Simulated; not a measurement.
# Li4Sc2Cl8, a composed functional: a self-consistent calculation at fixed positions

Program: an electronic-structure code (development build), plane waves with its own PAW datasets. The cell is a known structure type with other elements put in, at an estimated volume. It was generated, and needn't be a real material.

## Input

Lengths are in Å, energies in eV and positions fractional. Keys for the starting density, mixing and convergence are left out.

```yaml
crystal:
  lattice:
    - [-7.652555, 0.0, 0.0]
    - [3.501614, -3.873944, 5.227088]
    - [-3.501614, 3.873944, 5.227088]
  atoms:
    - { symbol: Li, position: [0.75, 0.812, 0.812] }
    - { symbol: Li, position: [0.25, 0.188, 0.188] }
    - { symbol: Li, position: [0.0, 0.5, 0.5] }
    - { symbol: Li, position: [0.5, 0.5, 0.5] }
    - { symbol: Sc, position: [0.5, 0.0, 0.5] }
    - { symbol: Sc, position: [0.0, 0.5, 0.0] }
    - { symbol: Cl, position: [0.9982, 0.2613, 0.7533] }
    - { symbol: Cl, position: [0.5018, 0.7533, 0.2613] }
    - { symbol: Cl, position: [0.0018, 0.7387, 0.2467] }
    - { symbol: Cl, position: [0.4982, 0.2467, 0.7387] }
    - { symbol: Cl, position: [0.0023, 0.266, 0.25] }
    - { symbol: Cl, position: [0.4977, 0.25, 0.266] }
    - { symbol: Cl, position: [0.9977, 0.734, 0.75] }
    - { symbol: Cl, position: [0.5023, 0.75, 0.734] }
kpoints:
  mp_grid: { grid: [3, 3, 3], shift: [0.0, 0.5, 0.5] }
magnetization:
  spin_polarized: false
scf:
  occupations: { method: fermi_dirac, width: 0.0243 }
  lower_state_search: "off"
hamiltonian:
  pseudopotentials: { kind: paw }
  xc:
    exchange: { pbe: { weight: 1.0, kappa: 0.465, mu: 0.1959 } }
    correlation: { pbe: { weight: 1.0, beta: 0.0844 } }
basis:
  ecutwfc: 420
```

## Result

- Free energy: -13630.7676 eV per cell, -973.6263 eV per atom (its zero depends on the PAW datasets)
- Energy extrapolated to zero smearing: -13630.7566 eV per cell
- Valence electrons: 90
- k-points at the start of the run: 10
- Spin: not polarised

Electrons near each atom are the smooth valence density's integral over a sphere (radii in Å: Li 1.40, Sc 1.40, Cl 1.28). The spheres may overlap, only waves up to 11 Å⁻¹ are summed, and the values aren't ionic charges.

| Atom | Electrons |
|---|---|
| Li 1 | 3.17 |
| Li 2 | 3.17 |
| Li 3 | 2.58 |
| Li 4 | 2.58 |
| Sc 5 | 9.55 |
| Sc 6 | 9.55 |
| Cl 7 | 6.21 |
| Cl 8 | 6.21 |
| Cl 9 | 6.21 |
| Cl 10 | 6.21 |
| Cl 11 | 6.29 |
| Cl 12 | 6.29 |
| Cl 13 | 6.29 |
| Cl 14 | 6.29 |

Long-wave Fourier components of the smooth valence density, as its integral over the cell times exp(-iG·r), in electrons:

| h k l | d, Å | Re | Im |
|---|---|---|---|
| 0 0 1 | 6.225 | -4.86 | 0.00 |
| 0 1 0 | 6.225 | -4.86 | 0.00 |
| 1 0 1 | 6.161 | 15.9 | 0.00 |
| 1 -1 0 | 6.161 | -15.9 | 0.00 |
| 0 1 1 | 5.227 | -15.9 | 0.00 |
| 0 1 -1 | 3.874 | -6.96 | 0.00 |
| 1 1 1 | 3.845 | -2.78 | 0.00 |
| 1 -1 -1 | 3.845 | 2.78 | 0.00 |
| 2 -1 1 | 3.813 | -14.8 | 0.00 |
| 1 -2 0 | 3.694 | 3.08 | 0.00 |
| 1 0 2 | 3.694 | -3.08 | 0.00 |
| 1 1 0 | 3.384 | -19.4 | 0.00 |
| 1 0 -1 | 3.384 | 19.4 | 0.00 |
| 2 0 1 | 3.353 | -6.82 | 0.00 |

This state isn't known to be the ground state.
